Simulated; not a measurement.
# Pt4H4Sn4, r2SCAN: a self-consistent calculation at fixed positions

Program: an electronic-structure code (development build), plane waves with its own PAW datasets. The cell is a known structure type with other elements put in, at an estimated volume. It was generated, and needn't be a real material.

## Input

Lengths are in Å, energies in eV and positions fractional. Keys for the starting density, mixing and convergence are left out.

```yaml
crystal:
  lattice:
    - [6.504743, 0.0, 0.0]
    - [0.0, 4.010286, 0.0]
    - [0.0, 0.0, 6.926552]
  atoms:
    - { symbol: Pt, position: [0.7073, 0.25, 0.5897] }
    - { symbol: Pt, position: [0.7927, 0.75, 0.0897] }
    - { symbol: Pt, position: [0.2073, 0.25, 0.9103] }
    - { symbol: Pt, position: [0.2927, 0.75, 0.4103] }
    - { symbol: H, position: [0.4948, 0.25, 0.1921] }
    - { symbol: H, position: [0.0052, 0.75, 0.6921] }
    - { symbol: H, position: [0.9948, 0.25, 0.3079] }
    - { symbol: H, position: [0.5052, 0.75, 0.8079] }
    - { symbol: Sn, position: [0.8219, 0.25, 0.9212] }
    - { symbol: Sn, position: [0.6781, 0.75, 0.4212] }
    - { symbol: Sn, position: [0.3219, 0.25, 0.5788] }
    - { symbol: Sn, position: [0.1781, 0.75, 0.0788] }
kpoints:
  mp_grid: { grid: [3, 5, 3], shift: [0.0, 0.0, 0.0] }
magnetization:
  spin_polarized: false
scf:
  occupations: { method: tetrahedron }
  lower_state_search: "off"
hamiltonian:
  pseudopotentials: { kind: paw }
  xc: r2scan
basis:
  ecutwfc: 500
```

## Result

- Free energy: -74353.0764 eV per cell, -6196.0897 eV per atom (its zero depends on the PAW datasets)
- Valence electrons: 132
- k-points at the start of the run: 12
- Spin: not polarised

Electrons near each atom are the smooth valence density's integral over a sphere (radii in Å: Pt 1.40, H 0.66, Sn 1.40). The spheres may overlap, only waves up to 11 Å⁻¹ are summed, and the values aren't ionic charges.

| Atom | Electrons |
|---|---|
| Pt 1 | 17.58 |
| Pt 2 | 17.58 |
| Pt 3 | 17.58 |
| Pt 4 | 17.58 |
| H 5 | 0.51 |
| H 6 | 0.51 |
| H 7 | 0.51 |
| H 8 | 0.51 |
| Sn 9 | 12.92 |
| Sn 10 | 12.92 |
| Sn 11 | 12.92 |
| Sn 12 | 12.92 |

Long-wave Fourier components of the smooth valence density, as its integral over the cell times exp(-iG·r), in electrons:

| h k l | d, Å | Re | Im |
|---|---|---|---|
| 1 0 1 | 4.742 | 28.5 | 0.00 |
| 1 0 -1 | 4.742 | 28.5 | 0.00 |
| 0 1 1 | 3.471 | 40.7 | 0.00 |
| 0 1 -1 | 3.471 | -40.7 | 0.00 |
| 0 0 2 | 3.463 | 38.8 | 0.00 |
| 2 0 0 | 3.252 | -58.7 | 0.00 |
| 1 1 1 | 3.062 | -10.2 | 0.00 |
| 1 1 -1 | 3.062 | -10.2 | 0.00 |
| 1 -1 1 | 3.062 | 10.2 | 0.00 |
| 1 -1 -1 | 3.062 | 10.2 | 0.00 |
| 1 0 2 | 3.057 | 13.8 | 0.00 |
| 1 0 -2 | 3.057 | -13.8 | 0.00 |
| 2 0 1 | 2.944 | 0.11 | 0.00 |
| 2 0 -1 | 2.944 | -0.11 | 0.00 |

This state isn't known to be the ground state.
